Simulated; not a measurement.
# Mn2Sn4Ga, PBE: a self-consistent calculation at fixed positions

Program: an electronic-structure code (development build), plane waves with its own PAW datasets. The cell is a crystal's, with a point defect. It was generated, and needn't be a real material.

## Input

Lengths are in Å, energies in eV and positions fractional. Keys for the starting density, mixing and convergence are left out.

```yaml
crystal:
  lattice:
    - [-3.514859, 3.480868, 2.840618]
    - [3.584561, -3.343373, 2.757739]
    - [3.643565, 3.472079, -2.672528]
  atoms:
    - { symbol: Mn, position: [0.261858, 0.22708, 0.985241] }
    - { symbol: Mn, position: [0.727689, 0.712233, 0.973933] }
    - { symbol: Sn, position: [0.681694, 0.202984, 0.859132] }
    - { symbol: Sn, position: [0.147732, 0.340971, 0.499483] }
    - { symbol: Sn, position: [0.319144, 0.831936, 0.157673] }
    - { symbol: Sn, position: [0.838333, 0.63655, 0.476036] }
    - { symbol: Ga, position: [0.998826, 0.539263, 0.759656] }
kpoints:
  mp_grid: { grid: [4, 4, 4], shift: [0.0, 0.5, 0.5] }
magnetization:
  spin_polarized: false
scf:
  occupations: { method: fermi_dirac }
  lower_state_search: "off"
hamiltonian:
  pseudopotentials: { kind: paw }
  xc: pbe
basis:
  ecutwfc: 420
```

## Result

- Free energy: -35666.0111 eV per cell, -5095.1444 eV per atom (its zero depends on the PAW datasets)
- Energy extrapolated to zero smearing: -35665.8357 eV per cell
- Valence electrons: 99
- k-points at the start of the run: 32
- Spin: not polarised

Electrons near each atom are the smooth valence density's integral over a sphere (radii in Å: Mn 1.40, Sn 1.40, Ga 1.40). The spheres may overlap, only waves up to 11 Å⁻¹ are summed, and the values aren't ionic charges.

| Atom | Electrons |
|---|---|
| Mn 1 | 14.27 |
| Mn 2 | 14.32 |
| Sn 3 | 12.54 |
| Sn 4 | 12.34 |
| Sn 5 | 12.52 |
| Sn 6 | 12.72 |
| Ga 7 | 14.03 |

Long-wave Fourier components of the smooth valence density, as its integral over the cell times exp(-iG·r), in electrons:

| h k l | d, Å | Re | Im |
|---|---|---|---|
| 0 0 1 | 5.097 | 17.5 | 12.1 |
| 1 -1 0 | 4.919 | -0.16 | -9.45 |
| 0 1 0 | 4.472 | -16.0 | 0.63 |
| 1 0 0 | 4.461 | 11.1 | 0.53 |
| 1 0 -1 | 4.374 | -3.92 | -9.61 |
| 0 1 -1 | 4.256 | 2.30 | 11.0 |
| 1 -1 -1 | 3.611 | 2.93 | 1.61 |
| 1 -1 1 | 3.472 | 6.85 | -11.3 |
| 0 1 1 | 2.865 | 20.9 | -10.0 |
| 1 0 1 | 2.826 | -25.2 | 8.29 |
| 1 1 -1 | 2.796 | 12.4 | 6.43 |
| 1 0 -2 | 2.760 | 15.7 | -0.49 |
| 2 -1 -1 | 2.752 | -26.3 | 8.78 |
| 1 -2 0 | 2.748 | -11.8 | 4.35 |

This state isn't known to be the ground state.
